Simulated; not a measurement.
# HSiBCa, PBE0: a self-consistent calculation at fixed positions

Program: an electronic-structure code (development build), plane waves with its own PAW datasets. The cell is a known structure type with other elements put in, at an estimated volume. It was generated, and needn't be a real material.

## Input

Lengths are in Å, energies in eV and positions fractional. Keys for the starting density, mixing and convergence are left out.

```yaml
crystal:
  lattice:
    - [3.876392, 0.0, 0.0]
    - [-1.938196, 3.357057, 0.0]
    - [0.0, 0.0, 4.51284]
  atoms:
    - { symbol: H, position: [0.6667, 0.3333, 0.925] }
    - { symbol: Si, position: [0.3333, 0.6667, 0.4337] }
    - { symbol: B, position: [0.6667, 0.3333, 0.5568] }
    - { symbol: Ca, position: [0.0, 0.0, 0.0] }
kpoints:
  mp_grid: { grid: [3, 3, 2], shift: [0, 0, 0] }
magnetization:
  spin_polarized: false
scf:
  occupations: { method: fermi_dirac, width: 0.0303 }
hamiltonian:
  pseudopotentials: { kind: paw }
  xc: pbe0
basis:
  ecutwfc: 420
```

## Result

The hybrid ran on the mesh above. Its free energy and density were then corrected to a 5×5×4 mesh, by adding the change that a PBE run showed between the two meshes.

- Free energy: -2626.5133 eV per cell, -656.6283 eV per atom (its zero depends on the PAW datasets)
- Valence electrons: 18
- k-points at the start of the run: 8
- Spin: not polarised

Electrons near each atom are the smooth valence density's integral over a sphere (radii in Å: H 0.66, Si 1.40, B 1.15, Ca 1.40). The spheres may overlap, only waves up to 11 Å⁻¹ are summed, and the values aren't ionic charges.

| Atom | Electrons |
|---|---|
| H 1 | 0.66 |
| Si 2 | 3.32 |
| B 3 | 2.47 |
| Ca 4 | 8.46 |

Long-wave Fourier components of the smooth valence density, as its integral over the cell times exp(-iG·r), in electrons:

| h k l | d, Å | Re | Im |
|---|---|---|---|
| 0 0 1 | 4.513 | 4.08 | 0.17 |
| 1 0 0 | 3.357 | 4.15 | 0.70 |
| 0 1 0 | 3.357 | 4.15 | -0.70 |
| 1 -1 0 | 3.357 | 4.15 | -0.70 |
| 1 0 1 | 2.693 | 4.71 | 0.02 |
| 1 0 -1 | 2.693 | 6.51 | 0.30 |
| 0 1 1 | 2.693 | 6.51 | -0.30 |
| 0 1 -1 | 2.693 | 4.71 | -0.02 |
| 1 -1 1 | 2.693 | 6.51 | -0.30 |
| 1 -1 -1 | 2.693 | 4.71 | -0.02 |
| 0 0 2 | 2.256 | 5.20 | 0.14 |
| 1 1 0 | 1.938 | 4.08 | 0.00 |
| 2 -1 0 | 1.938 | 4.08 | 0.00 |
| 1 -2 0 | 1.938 | 4.08 | 0.00 |

This state isn't known to be the ground state.
